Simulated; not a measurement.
# Sr2Co4As8, r2SCAN: a self-consistent calculation at fixed positions

Program: an electronic-structure code (development build), plane waves with its own PAW datasets. The cell is a known structure type with other elements put in, then strained and with its atoms displaced. It was generated, and needn't be a real material.

## Input

Lengths are in Å, energies in eV and positions fractional. Keys for the starting density, mixing and convergence are left out.

```yaml
crystal:
  lattice:
    - [-5.276875, 0.085932, -0.094233]
    - [2.810447, 0.072653, 9.850467]
    - [2.559339, 4.72779, 0.10542]
  atoms:
    - { symbol: Sr, position: [0.653241, 0.251328, 0.24597] }
    - { symbol: Sr, position: [0.28788, 0.756879, 0.708827] }
    - { symbol: Co, position: [0.998031, 0.992284, 0.2467] }
    - { symbol: Co, position: [0.275125, 0.481652, 0.292677] }
    - { symbol: Co, position: [0.008379, 0.00321, 0.752623] }
    - { symbol: Co, position: [0.769014, 0.505546, 0.752462] }
    - { symbol: As, position: [0.30449, 0.126786, 0.606238] }
    - { symbol: As, position: [0.799389, 0.160495, 0.867306] }
    - { symbol: As, position: [0.115108, 0.397508, 0.878612] }
    - { symbol: As, position: [0.330392, 0.362216, 0.664687] }
    - { symbol: As, position: [0.664031, 0.834472, 0.358091] }
    - { symbol: As, position: [0.135068, 0.867653, 0.143962] }
    - { symbol: As, position: [0.935772, 0.631747, 0.169908] }
    - { symbol: As, position: [0.665661, 0.646841, 0.301914] }
kpoints:
  mp_grid: { grid: [4, 2, 4], shift: [0.5, 0.0, 0.5] }
magnetization:
  spin_polarized: false
scf:
  occupations: { method: gaussian, width: 0.0947 }
  lower_state_search: "off"
hamiltonian:
  pseudopotentials: { kind: paw }
  xc: r2scan
basis:
  ecutwfc: 500
```

## Result

- Free energy: -66549.2761 eV per cell, -4753.5197 eV per atom (its zero depends on the PAW datasets)
- Energy extrapolated to zero smearing: -66549.2538 eV per cell
- Valence electrons: 208
- k-points at the start of the run: 16
- Spin: not polarised

Electrons near each atom are the smooth valence density's integral over a sphere (radii in Å: Sr 1.40, Co 1.39, As 1.40). The spheres may overlap, only waves up to 11 Å⁻¹ are summed, and the values aren't ionic charges.

| Atom | Electrons |
|---|---|
| Sr 1 | 8.12 |
| Sr 2 | 8.15 |
| Co 3 | 17.76 |
| Co 4 | 17.30 |
| Co 5 | 17.09 |
| Co 6 | 17.03 |
| As 7 | 14.77 |
| As 8 | 14.42 |
| As 9 | 14.84 |
| As 10 | 15.01 |
| As 11 | 14.83 |
| As 12 | 15.09 |
| As 13 | 15.06 |
| As 14 | 15.59 |

Long-wave Fourier components of the smooth valence density, as its integral over the cell times exp(-iG·r), in electrons:

| h k l | d, Å | Re | Im |
|---|---|---|---|
| 0 1 0 | 9.796 | -4.10 | 2.16 |
| 0 2 0 | 4.898 | 29.7 | 3.46 |
| 0 0 1 | 4.768 | -1.67 | -5.68 |
| 1 -1 0 | 4.573 | 40.1 | -5.80 |
| 1 0 0 | 4.532 | 33.5 | -3.56 |
| 1 -1 -1 | 4.474 | -26.9 | 9.92 |
| 1 0 -1 | 4.391 | 20.8 | 6.78 |
| 0 1 1 | 4.330 | 42.6 | -2.64 |
| 0 1 -1 | 4.246 | -45.5 | -1.11 |
| 1 -2 0 | 3.841 | 2.06 | -12.4 |
| 1 -2 -1 | 3.811 | 11.1 | -5.31 |
| 1 1 0 | 3.769 | 7.23 | 5.18 |
| 1 1 -1 | 3.660 | 0.12 | 1.48 |
| 0 2 1 | 3.460 | 1.27 | 8.51 |

This state isn't known to be the ground state.
